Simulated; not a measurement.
# Tm2Al2Ge2, PBE +U: a self-consistent calculation at fixed positions

Program: an electronic-structure code (development build), plane waves with its own PAW datasets. The cell is a known structure type with other elements put in, at an estimated volume. It was generated, and needn't be a real material.

## Input

Lengths are in Å, energies in eV and positions fractional. Keys for the starting density, mixing and convergence are left out.

```yaml
crystal:
  lattice:
    - [0.0, 4.0788421, 0.0]
    - [4.0788421, 0.0, 0.0]
    - [2.03942055, 2.03942055, -7.02006967]
  atoms:
    - { symbol: Tm, position: [0.5829, 0.5829, 0.8342], spin: 2.0 }
    - { symbol: Tm, position: [0.3329, 0.8329, 0.3342], spin: 2.0 }
    - { symbol: Al, position: [0.1686, 0.1686, 0.6628], spin: 0.0 }
    - { symbol: Al, position: [0.9186, 0.4186, 0.1628], spin: 0.0 }
    - { symbol: Ge, position: [0.0, 0.0, 0.0], spin: 0.0 }
    - { symbol: Ge, position: [0.75, 0.25, 0.5], spin: 0.0 }
kpoints:
  mp_grid: { grid: [5, 5, 3], shift: [0.5, 0.5, 0.0] }
magnetization:
  spin_polarized: true
scf:
  occupations: { method: fermi_dirac }
  lower_state_search: full
hamiltonian:
  pseudopotentials: { kind: paw }
  xc: pbe
  hubbard:
    projectors: all-electron-ortho-atomic
    sites: [{ species: Tm, l: f, u: 5.18, j: 0.53 }]
basis:
  ecutwfc: 420
```

## Result

- Free energy: -35489.5867 eV per cell, -5914.9311 eV per atom (its zero depends on the PAW datasets)
- Energy extrapolated to zero smearing: -35489.4940 eV per cell
- Valence electrons: 80
- k-points at the start of the run: 38 (the crystal's symmetry wasn't imposed)
- Spin: collinear
- Total spin moment of the cell: about 0.0 μB

Electrons near each atom are the smooth valence density's integral over a sphere (radii in Å: Tm 1.40, Al 1.40, Ge 1.40). The spheres may overlap, only waves up to 11 Å⁻¹ are summed, and the values aren't ionic charges. The spin moments are the program's own, from other spheres that don't overlap.

| Atom | Electrons | Spin moment, μB |
|---|---|---|
| Tm 1 | 20.94 | -1.42 |
| Tm 2 | 20.94 | 1.42 |
| Al 3 | 2.49 | 0.00 |
| Al 4 | 2.49 | 0.00 |
| Ge 5 | 13.41 | 0.00 |
| Ge 6 | 13.41 | 0.00 |

Long-wave Fourier components of the smooth valence density, as the integral over the cell of the density times exp(-iG·r), in electrons:

| h k l | d, Å | Re | Im |
|---|---|---|---|
| 0 1 0 | 3.917 | 3.99 | 11.9 |
| 1 0 0 | 3.917 | -11.9 | 3.99 |
| 0 1 1 | 3.917 | 3.99 | -11.9 |
| 1 0 1 | 3.917 | -11.9 | -3.99 |
| 0 0 2 | 3.510 | 3.56 | 28.1 |
| 0 1 -1 | 3.075 | -6.76 | 25.1 |
| 1 0 -1 | 3.075 | 25.1 | 6.75 |
| 0 1 2 | 3.075 | -6.75 | -25.1 |
| 1 0 2 | 3.075 | 25.1 | -6.76 |
| 1 1 0 | 2.668 | 32.6 | -25.7 |
| 1 -1 1 | 2.668 | 32.6 | 25.7 |
| 1 -1 -1 | 2.668 | 32.6 | -25.7 |
| 1 1 2 | 2.668 | 32.6 | 25.7 |
| 0 1 -2 | 2.313 | 26.3 | -12.7 |

This state isn't known to be the ground state. An open f shell has many self-consistent states, and a run often ends in a higher one.
